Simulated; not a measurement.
# Ge2Fe4O7H, BLYP +U: a self-consistent calculation at fixed positions

Program: an electronic-structure code (development build), plane waves with its own PAW datasets. The cell is a crystal's, with a point defect. It was generated, and needn't be a real material.

## Input

Lengths are in Å, energies in eV and positions fractional. Keys for the starting density, mixing and convergence are left out.

```yaml
crystal:
  lattice:
    - [0.075842, 4.319745, 4.181277]
    - [4.229477, 0.044673, 4.212447]
    - [4.259072, 4.380509, 0.015079]
  symmetry: { detect: false, time_reversal: true }
  atoms:
    - { symbol: Ge, position: [0.102248, 0.148668, 0.11618] }
    - { symbol: Ge, position: [0.863358, 0.881064, 0.858507] }
    - { symbol: Fe, position: [0.493041, 0.492608, 0.486968], spin: 4.0 }
    - { symbol: Fe, position: [0.999414, 0.510496, 0.479489], spin: -4.0 }
    - { symbol: Fe, position: [0.500684, 0.474906, 0.017481], spin: 4.0 }
    - { symbol: Fe, position: [0.523856, 0.001176, 0.509123], spin: -4.0 }
    - { symbol: O, position: [0.214606, 0.277502, 0.238799] }
    - { symbol: O, position: [0.231132, 0.755897, 0.755215] }
    - { symbol: H, position: [0.257467, 0.264677, 0.768326] }
    - { symbol: O, position: [0.751057, 0.235202, 0.779534] }
    - { symbol: O, position: [0.791124, 0.253155, 0.198524] }
    - { symbol: O, position: [0.794894, 0.735366, 0.728377] }
    - { symbol: O, position: [0.254111, 0.738267, 0.248891] }
    - { symbol: O, position: [0.774985, 0.756172, 0.223172] }
kpoints:
  mp_grid: { grid: [4, 4, 4], shift: [0.0, 0.0, 0.5] }
magnetization:
  spin_polarized: true
scf:
  occupations: { method: fermi_dirac }
  lower_state_search: standard
hamiltonian:
  pseudopotentials: { kind: paw }
  xc: blyp
  hubbard:
    projectors: all-electron-ortho-atomic
    sites: [{ species: Fe, l: d, u_eff: 3.68 }]
total_charge: 1
basis:
  ecutwfc: 420
```

## Result

- Free energy: -30566.3679 eV per cell, -2183.3120 eV per atom (its zero depends on the PAW datasets)
- Energy extrapolated to zero smearing: -30566.3675 eV per cell
- Valence electrons: 134
- k-points at the start of the run: 32
- Spin: collinear
- Total spin moment of the cell: about 8.0 μB

Electrons near each atom are the smooth valence density's integral over a sphere (radii in Å: Ge 1.40, Fe 1.40, O 0.95, H 0.66). The spheres may overlap, only waves up to 11 Å⁻¹ are summed, and the values aren't ionic charges. The spin moments are the program's own, from other spheres that don't overlap.

| Atom | Electrons | Spin moment, μB |
|---|---|---|
| Ge 1 | 14.82 | 0.01 |
| Ge 2 | 14.84 | 0.00 |
| Fe 3 | 15.07 | 3.30 |
| Fe 4 | 15.56 | -3.28 |
| Fe 5 | 15.48 | 3.38 |
| Fe 6 | 15.01 | 3.42 |
| O 7 | 5.74 | 0.03 |
| O 8 | 5.70 | 0.10 |
| H 9 | 0.69 | 0.00 |
| O 10 | 5.77 | 0.04 |
| O 11 | 6.02 | 0.08 |
| O 12 | 5.81 | 0.03 |
| O 13 | 5.70 | 0.07 |
| O 14 | 5.72 | 0.03 |

Long-wave Fourier components of the smooth valence density, as its integral over the cell times exp(-iG·r), in electrons:

| h k l | d, Å | Re | Im |
|---|---|---|---|
| 1 1 1 | 4.947 | 9.96 | -0.63 |
| 0 0 1 | 4.923 | -7.60 | -6.75 |
| 0 1 0 | 4.880 | -12.8 | 1.31 |
| 1 0 0 | 4.831 | -4.79 | 7.56 |
| 1 0 1 | 4.327 | -4.01 | -0.14 |
| 0 1 1 | 4.205 | -5.93 | 1.32 |
| 1 1 0 | 4.189 | 3.88 | 7.60 |
| 1 1 2 | 3.054 | -22.0 | 0.55 |
| 0 1 -1 | 3.016 | 22.7 | -12.9 |
| 2 1 1 | 3.004 | -14.9 | 4.29 |
| 1 2 1 | 2.984 | -15.5 | -1.44 |
| 1 -1 0 | 2.979 | 14.2 | 3.56 |
| 1 0 -1 | 2.951 | 23.1 | 1.97 |
| 1 0 2 | 2.612 | -33.1 | -1.03 |

This state isn't known to be the ground state.
